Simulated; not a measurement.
# O2LiCr, ωPBEh: a self-consistent calculation at fixed positions

Program: an electronic-structure code (development build), plane waves with its own PAW datasets. The cell matches entry 1532839 of the Crystallography Open Database, at 1.010 times its volume per atom.

## Input

Lengths are in Å, energies in eV and positions fractional. Keys for the starting density, mixing and convergence are left out.

```yaml
crystal:
  lattice:
    - [2.910241, 0.0, 0.0]
    - [-1.455121, 2.520343, 0.0]
    - [0.0, -1.680225, 4.825693]
  atoms:
    - { symbol: O, position: [0.2416, 0.4832, 0.7248] }
    - { symbol: O, position: [0.7584, 0.5168, 0.2752] }
    - { symbol: Li, position: [0.0, 0.0, 0.0] }
    - { symbol: Cr, position: [0.5, 0.0, 0.5], spin: 3.0 }
kpoints:
  mp_grid: { grid: [4, 5, 2], shift: [0, 0, 0] }
magnetization:
  spin_polarized: true
scf:
  occupations: { method: methfessel_paxton, width: 0.0428 }
hamiltonian:
  pseudopotentials: { kind: paw }
  xc: wpbeh
basis:
  ecutwfc: 420
```

## Result

The hybrid ran on the mesh above. Its free energy and density were then corrected to a 7×7×4 mesh, by adding the change that a PBE run showed between the two meshes.

- Free energy: -4721.5916 eV per cell, -1180.3979 eV per atom (its zero depends on the PAW datasets)
- Valence electrons: 29
- Spin: collinear
- Total spin moment of the cell: about 3.0 μB

Electrons near each atom are the smooth valence density's integral over a sphere (radii in Å: O 0.95, Li 1.40, Cr 1.40). The spheres may overlap, only waves up to 11 Å⁻¹ are summed, and the values aren't ionic charges. The spin moments are the program's own, from other spheres that don't overlap.

| Atom | Electrons | Spin moment, μB |
|---|---|---|
| O 1 | 5.80 | 0.03 |
| O 2 | 5.80 | 0.03 |
| Li 3 | 3.26 | 0.00 |
| Cr 4 | 14.10 | 2.47 |

Long-wave Fourier components of the smooth valence density, as its integral over the cell times exp(-iG·r), in electrons:

| h k l | d, Å | Re | Im |
|---|---|---|---|
| 0 0 1 | 4.826 | -10.9 | 0.00 |
| 0 1 -1 | 2.483 | -6.00 | 0.00 |
| 1 0 0 | 2.483 | -6.00 | 0.00 |
| 1 -1 0 | 2.483 | -6.00 | 0.00 |
| 0 0 2 | 2.413 | 2.36 | 0.00 |
| 0 1 0 | 2.380 | 1.99 | 0.00 |
| 1 0 -1 | 2.380 | 1.99 | 0.00 |
| 1 -1 1 | 2.380 | 1.99 | 0.00 |
| 0 1 -2 | 2.068 | 14.6 | 0.00 |
| 1 0 1 | 2.068 | 14.6 | 0.00 |
| 1 -1 -1 | 2.068 | 14.6 | 0.00 |
| 0 1 1 | 1.901 | -3.35 | 0.00 |
| 1 0 -2 | 1.901 | -3.35 | 0.00 |
| 1 -1 2 | 1.901 | -3.35 | 0.00 |

This state isn't known to be the ground state. A hybrid can settle in a wrong state on a partly filled d or f shell, so these values are doubtful.
